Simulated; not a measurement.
# Ba2Zn2I2, PBE: a self-consistent calculation at fixed positions

Program: an electronic-structure code (development build), plane waves with its own PAW datasets. The cell is a known structure type with other elements put in, then strained and with its atoms displaced. It was generated, and needn't be a real material.

## Input

Lengths are in Å, energies in eV and positions fractional. Keys for the starting density, mixing and convergence are left out.

```yaml
crystal:
  lattice:
    - [4.921258, -0.124121, 0.06928]
    - [-0.124121, 5.004036, 0.012938]
    - [0.112889, 0.021082, 8.017292]
  atoms:
    - { symbol: Ba, position: [0.999809, 0.513209, 0.179259] }
    - { symbol: Ba, position: [0.488282, 0.969842, 0.799784] }
    - { symbol: Zn, position: [0.021782, 0.987465, 0.999622] }
    - { symbol: Zn, position: [0.481223, 0.479809, 0.988373] }
    - { symbol: I, position: [0.981888, 0.477351, 0.682036] }
    - { symbol: I, position: [0.488217, 0.012357, 0.325417] }
kpoints:
  mp_grid: { grid: [4, 4, 3], shift: [0.5, 0.0, 0.0] }
magnetization:
  spin_polarized: false
scf:
  occupations: { method: fermi_dirac, width: 0.1263 }
  lower_state_search: "off"
hamiltonian:
  pseudopotentials: { kind: paw }
  xc: pbe
basis:
  ecutwfc: 420
```

## Result

- Free energy: -33565.3370 eV per cell, -5594.2228 eV per atom (its zero depends on the PAW datasets)
- Energy extrapolated to zero smearing: -33565.2270 eV per cell
- Valence electrons: 78
- k-points at the start of the run: 24
- Spin: not polarised

Electrons near each atom are the smooth valence density's integral over a sphere (radii in Å: Ba 1.40, Zn 1.40, I 1.40). The spheres may overlap, only waves up to 11 Å⁻¹ are summed, and the values aren't ionic charges.

| Atom | Electrons |
|---|---|
| Ba 1 | 7.48 |
| Ba 2 | 7.47 |
| Zn 3 | 11.27 |
| Zn 4 | 11.26 |
| I 5 | 15.08 |
| I 6 | 15.09 |

Long-wave Fourier components of the smooth valence density, as its integral over the cell times exp(-iG·r), in electrons:

| h k l | d, Å | Re | Im |
|---|---|---|---|
| 0 0 1 | 8.015 | 15.2 | 1.57 |
| 0 1 0 | 4.999 | 0.10 | -1.76 |
| 1 0 0 | 4.915 | -0.11 | -2.56 |
| 0 1 1 | 4.254 | -0.93 | -12.2 |
| 1 0 1 | 4.244 | -0.45 | 9.26 |
| 0 1 -1 | 4.230 | -1.48 | 14.8 |
| 1 0 -1 | 4.138 | 2.90 | -14.9 |
| 0 0 2 | 4.007 | -3.52 | 1.18 |
| 1 -1 0 | 3.596 | -13.9 | -3.33 |
| 1 1 0 | 3.420 | -12.6 | -1.89 |
| 1 -1 1 | 3.301 | 21.5 | -1.21 |
| 1 -1 -1 | 3.261 | 26.3 | -1.49 |
| 1 1 1 | 3.173 | 26.9 | 3.18 |
| 1 0 2 | 3.150 | 1.84 | -25.1 |

This state isn't known to be the ground state.
